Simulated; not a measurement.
# Cu2Si2Gd, PBE: a self-consistent calculation at fixed positions

Program: an electronic-structure code (development build), plane waves with its own PAW datasets. The cell is disordered. It was generated, and needn't be a real material.

## Input

Lengths are in Å, energies in eV and positions fractional. Keys for the starting density, mixing and convergence are left out.

```yaml
crystal:
  lattice:
    - [4.171724, -0.083913, -0.696093]
    - [-0.619805, 4.938788, -0.345861]
    - [1.020786, -0.139477, 3.991348]
  atoms:
    - { symbol: Cu, position: [0.445559, 0.254047, 0.537878] }
    - { symbol: Cu, position: [0.297652, 0.809208, 0.193882] }
    - { symbol: Si, position: [0.015981, 0.593937, 0.625649] }
    - { symbol: Si, position: [0.536621, 0.733784, 0.660614] }
    - { symbol: Gd, position: [0.897357, 0.166246, 0.989206] }
kpoints:
  mp_grid: { grid: [4, 4, 5], shift: [0.5, 0.5, 0.0] }
magnetization:
  spin_polarized: false
scf:
  occupations: { method: fermi_dirac }
  lower_state_search: "off"
hamiltonian:
  pseudopotentials: { kind: paw }
  xc: pbe
basis:
  ecutwfc: 420
```

## Result

- Free energy: -23846.8966 eV per cell, -4769.3793 eV per atom (its zero depends on the PAW datasets)
- Energy extrapolated to zero smearing: -23846.4704 eV per cell
- Valence electrons: 64
- k-points at the start of the run: 40
- Spin: not polarised

Electrons near each atom are the smooth valence density's integral over a sphere (radii in Å: Cu 1.40, Si 1.40, Gd 1.40). The spheres may overlap, only waves up to 11 Å⁻¹ are summed, and the values aren't ionic charges.

| Atom | Electrons |
|---|---|
| Cu 1 | 18.64 |
| Cu 2 | 18.82 |
| Si 3 | 3.78 |
| Si 4 | 3.83 |
| Gd 5 | 15.94 |

Long-wave Fourier components of the smooth valence density, as its integral over the cell times exp(-iG·r), in electrons:

| h k l | d, Å | Re | Im |
|---|---|---|---|
| 0 1 0 | 4.910 | 10.6 | -9.58 |
| 1 0 0 | 4.184 | -9.66 | -12.9 |
| 0 0 1 | 4.077 | 0.31 | -7.34 |
| 1 -1 0 | 3.394 | -12.0 | -3.17 |
| 0 1 -1 | 3.343 | -6.86 | 14.4 |
| 1 0 1 | 3.027 | 7.52 | 7.54 |
| 1 1 0 | 3.010 | 15.5 | 0.31 |
| 0 1 1 | 2.964 | 23.5 | 3.40 |
| 1 0 -1 | 2.823 | 31.3 | 4.64 |
| 1 -1 1 | 2.809 | -9.53 | 36.1 |
| 0 2 0 | 2.455 | -27.3 | 1.47 |
| 1 1 -1 | 2.450 | 25.8 | -7.85 |
| 1 -1 -1 | 2.445 | -11.0 | 6.92 |
| 1 1 1 | 2.393 | 5.23 | -28.0 |

This state isn't known to be the ground state.
